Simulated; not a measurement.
# VC2H6, PBEsol: a self-consistent calculation at fixed positions

Program: an electronic-structure code (development build), plane waves with its own PAW datasets. The system is an isolated atom, molecule or cluster in a periodic box.

## Input

Lengths are in Å, energies in eV and positions fractional. Keys for the starting density, mixing and convergence are left out.

```yaml
crystal:
  lattice:
    - [12.127492, 0.0, 0.0]
    - [0.0, 13.507375, 0.0]
    - [0.0, 0.0, 14.200078]
  atoms:
    - { symbol: V, position: [0.530503469, 0.532834603, 0.462429603], spin: 2 }
    - { symbol: C, position: [0.456495086, 0.423251414, 0.416461863] }
    - { symbol: H, position: [0.419641985, 0.373155833, 0.468098564] }
    - { symbol: H, position: [0.412360964, 0.42838333, 0.352174444] }
    - { symbol: H, position: [0.526541005, 0.37023512, 0.372874049] }
    - { symbol: C, position: [0.495830991, 0.558802284, 0.612966443] }
    - { symbol: H, position: [0.458054949, 0.501606767, 0.633320392] }
    - { symbol: H, position: [0.587639036, 0.554808645, 0.647825556] }
    - { symbol: H, position: [0.462405296, 0.62976488, 0.614268619] }
kpoints:
  mp_grid: { grid: [1, 1, 1], shift: [0.0, 0.0, 0.0] }
magnetization:
  spin_polarized: true
scf:
  occupations: { method: cold, width: 0.0281 }
hamiltonian:
  pseudopotentials: { kind: paw }
  xc: pbesol
basis:
  ecutwfc: 420
```

## Result

- Free energy: -3467.5161 eV per cell, -385.2796 eV per atom (its zero depends on the PAW datasets)
- Energy extrapolated to zero smearing: -3467.5161 eV per cell
- Valence electrons: 27
- k-points at the start of the run: 1
- Spin: collinear
- Total spin moment of the cell: about 3.0 μB

Electrons near each atom are the smooth valence density's integral over a sphere (radii in Å: V 1.40, C 1.06, H 0.66). The spheres may overlap, only waves up to 11 Å⁻¹ are summed, and the values aren't ionic charges. The spin moments are the program's own, from other spheres that don't overlap.

| Atom | Electrons | Spin moment, μB |
|---|---|---|
| V 1 | 12.19 | 1.75 |
| C 2 | 4.43 | -0.02 |
| H 3 | 0.85 | 0.01 |
| H 4 | 0.89 | 0.00 |
| H 5 | 0.67 | 0.00 |
| C 6 | 4.46 | -0.02 |
| H 7 | 1.07 | 0.00 |
| H 8 | 0.72 | 0.00 |
| H 9 | 0.92 | 0.00 |

Long-wave Fourier components of the smooth valence density, as its integral over the cell times exp(-iG·r), in electrons:

| h k l | d, Å | Re | Im |
|---|---|---|---|
| 0 0 1 | 14.200 | -22.9 | -1.80 |
| 0 1 0 | 13.507 | -24.3 | 1.39 |
| 1 0 0 | 12.127 | -25.3 | 0.40 |
| 0 1 1 | 9.787 | 17.7 | 0.28 |
| 0 1 -1 | 9.787 | 23.6 | -2.77 |
| 1 0 1 | 9.222 | 21.1 | 1.03 |
| 1 0 -1 | 9.222 | 21.8 | -2.19 |
| 1 1 0 | 9.024 | 21.5 | -2.08 |
| 1 -1 0 | 9.024 | 24.1 | 0.82 |
| 1 1 1 | 7.616 | -15.3 | 1.20 |
| 1 1 -1 | 7.616 | -21.3 | 2.95 |
| 1 -1 1 | 7.616 | -23.0 | -2.40 |
| 1 -1 -1 | 7.616 | -18.2 | 1.36 |
| 0 0 2 | 7.100 | 13.2 | 4.31 |

This state isn't known to be the ground state.
